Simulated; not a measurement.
# Nd2Co2Al2CMgF5, PBE: a self-consistent calculation at fixed positions

Program: an electronic-structure code (development build), plane waves with its own PAW datasets. The cell is a stack of two films. It was generated, and needn't be a real material.

## Input

Lengths are in Å, energies in eV and positions fractional. Keys for the starting density, mixing and convergence are left out.

```yaml
crystal:
  lattice:
    - [3.777169, -0.00507, 0.023608]
    - [-1.881896, -4.999365, -0.027407]
    - [0.065914, 0.033018, 10.570119]
  atoms:
    - { symbol: Nd, position: [0.736735, 0.459765, 0.215245] }
    - { symbol: Nd, position: [0.554706, 0.002355, 0.448499] }
    - { symbol: Co, position: [0.285939, 0.476356, 0.476801] }
    - { symbol: Co, position: [0.016034, 0.067489, 0.162605] }
    - { symbol: Al, position: [0.482392, 0.946789, 0.064492] }
    - { symbol: C, position: [0.139972, 0.247496, 0.32323] }
    - { symbol: Mg, position: [0.241288, 0.368789, 0.807401] }
    - { symbol: Al, position: [0.938413, 0.753932, 0.604549] }
    - { symbol: F, position: [0.113376, 0.033669, 0.714662] }
    - { symbol: F, position: [0.435407, 0.642228, 0.890117] }
    - { symbol: F, position: [0.43462, 0.72016, 0.598374] }
    - { symbol: F, position: [0.658905, 0.173025, 0.876076] }
    - { symbol: F, position: [0.87452, 0.529152, 0.720143] }
kpoints:
  mp_grid: { grid: [5, 4, 2], shift: [0.0, 0.0, 0.0] }
magnetization:
  spin_polarized: false
scf:
  occupations: { method: fermi_dirac }
  lower_state_search: "off"
hamiltonian:
  pseudopotentials: { kind: paw }
  xc: pbe
basis:
  ecutwfc: 420
```

## Result

- Free energy: -32206.2190 eV per cell, -2477.4015 eV per atom (its zero depends on the PAW datasets)
- Energy extrapolated to zero smearing: -32205.6895 eV per cell
- Valence electrons: 117
- k-points at the start of the run: 22
- Spin: not polarised

Electrons near each atom are the smooth valence density's integral over a sphere (radii in Å: Nd 1.40, Co 1.39, Al 1.40, C 1.06, Mg 1.40, F 0.96). The spheres may overlap, only waves up to 11 Å⁻¹ are summed, and the values aren't ionic charges.

| Atom | Electrons |
|---|---|
| Nd 1 | 11.65 |
| Nd 2 | 11.80 |
| Co 3 | 17.28 |
| Co 4 | 17.12 |
| Al 5 | 2.17 |
| C 6 | 3.78 |
| Mg 7 | 10.31 |
| Al 8 | 4.04 |
| F 9 | 6.76 |
| F 10 | 6.79 |
| F 11 | 6.94 |
| F 12 | 6.69 |
| F 13 | 6.82 |

Long-wave Fourier components of the smooth valence density, as its integral over the cell times exp(-iG·r), in electrons:

| h k l | d, Å | Re | Im |
|---|---|---|---|
| 0 0 1 | 10.569 | -13.3 | -0.67 |
| 0 0 2 | 5.285 | -8.74 | 0.23 |
| 0 1 0 | 5.002 | -7.00 | -13.3 |
| 0 1 -1 | 4.532 | 17.8 | 2.48 |
| 0 1 1 | 4.510 | 0.91 | -18.1 |
| 0 1 -2 | 3.644 | -9.27 | 23.1 |
| 0 1 2 | 3.621 | 5.95 | 0.18 |
| 1 0 0 | 3.537 | -0.57 | -12.8 |
| 1 -1 0 | 3.530 | 12.4 | 21.3 |
| 0 0 3 | 3.523 | -37.6 | -4.88 |
| 1 0 1 | 3.364 | 19.6 | 4.24 |
| 1 -1 1 | 3.362 | 2.89 | -17.7 |
| 1 0 -1 | 3.344 | 1.77 | 21.8 |
| 1 -1 -1 | 3.334 | 8.78 | -4.29 |

This state isn't known to be the ground state.
